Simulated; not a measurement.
# Ge5Zn6Li6, a composed functional: a self-consistent calculation at fixed positions

Program: an electronic-structure code (development build), plane waves with its own PAW datasets. The cell is a crystal's, with a point defect. It was generated, and needn't be a real material.

## Input

Lengths are in Å, energies in eV and positions fractional. Keys for the starting density, mixing and convergence are left out.

```yaml
crystal:
  lattice:
    - [6.508079, 3.830662, -0.056943]
    - [-2.140846, 3.781275, -0.003179]
    - [-0.058856, -0.042018, 9.715731]
  atoms:
    - { symbol: Ge, position: [0.001851, 0.012085, 0.00456] }
    - { symbol: Ge, position: [0.497215, 0.468957, 0.003497] }
    - { symbol: Zn, position: [0.993596, 0.019587, 0.297383] }
    - { symbol: Zn, position: [0.490348, 0.498318, 0.292895] }
    - { symbol: Zn, position: [0.99663, 0.990217, 0.702372] }
    - { symbol: Zn, position: [0.50016, 0.491411, 0.703307] }
    - { symbol: Li, position: [0.17017, 0.508783, 0.494937] }
    - { symbol: Li, position: [0.66976, 0.010711, 0.496012] }
    - { symbol: Zn, position: [0.323224, 0.995906, 0.005578] }
    - { symbol: Zn, position: [0.833021, 0.489765, 0.003509] }
    - { symbol: Li, position: [0.161103, 0.502206, 0.162632] }
    - { symbol: Li, position: [0.664045, 0.020294, 0.156641] }
    - { symbol: Li, position: [0.163259, 0.49406, 0.841702] }
    - { symbol: Li, position: [0.680238, 0.016616, 0.832242] }
    - { symbol: Ge, position: [0.833813, 0.50171, 0.365135] }
    - { symbol: Ge, position: [0.346236, 0.991886, 0.644296] }
    - { symbol: Ge, position: [0.826297, 0.515123, 0.638835] }
kpoints:
  mp_grid: { grid: [3, 4, 2], shift: [0.0, 0.5, 0.5] }
magnetization:
  spin_polarized: false
scf:
  occupations: { method: fermi_dirac }
  lower_state_search: "off"
hamiltonian:
  pseudopotentials: { kind: paw }
  xc: { exchange: r2scan, correlation: pbe }
basis:
  ecutwfc: 500
```

## Result

- Free energy: -42695.1079 eV per cell, -2511.4769 eV per atom (its zero depends on the PAW datasets)
- Energy extrapolated to zero smearing: -42695.0369 eV per cell
- Valence electrons: 160
- k-points at the start of the run: 12
- Spin: not polarised

Electrons near each atom are the smooth valence density's integral over a sphere (radii in Å: Ge 1.40, Zn 1.40, Li 1.40). The spheres may overlap, only waves up to 11 Å⁻¹ are summed, and the values aren't ionic charges.

| Atom | Electrons |
|---|---|
| Ge 1 | 13.04 |
| Ge 2 | 13.00 |
| Zn 3 | 11.11 |
| Zn 4 | 10.97 |
| Zn 5 | 11.17 |
| Zn 6 | 11.27 |
| Li 7 | 2.46 |
| Li 8 | 2.53 |
| Zn 9 | 11.29 |
| Zn 10 | 11.28 |
| Li 11 | 2.53 |
| Li 12 | 2.55 |
| Li 13 | 2.51 |
| Li 14 | 2.55 |
| Ge 15 | 12.93 |
| Ge 16 | 12.84 |
| Ge 17 | 12.97 |

Long-wave Fourier components of the smooth valence density, as the integral over the cell of the density times exp(-iG·r), in electrons:

| h k l | d, Å | Re | Im |
|---|---|---|---|
| 0 0 1 | 9.715 | 11.2 | 9.31 |
| 1 0 0 | 7.550 | 6.08 | 11.6 |
| 1 0 -1 | 6.005 | -10.0 | -2.82 |
| 1 0 1 | 5.919 | 3.84 | -14.4 |
| 0 0 2 | 4.857 | 4.21 | -14.3 |
| 0 1 0 | 4.345 | -11.4 | -3.55 |
| 1 0 -2 | 4.113 | 9.44 | -8.77 |
| 1 0 2 | 4.058 | -8.02 | 5.83 |
| 0 1 -1 | 3.968 | 9.96 | -13.1 |
| 0 1 1 | 3.964 | 5.00 | 4.25 |
| 1 1 0 | 3.793 | 28.4 | -31.3 |
| 2 0 0 | 3.775 | 27.1 | 36.2 |
| 1 -1 0 | 3.739 | 26.7 | -34.0 |
| 1 1 -1 | 3.544 | 7.77 | 6.88 |

This state isn't known to be the ground state.
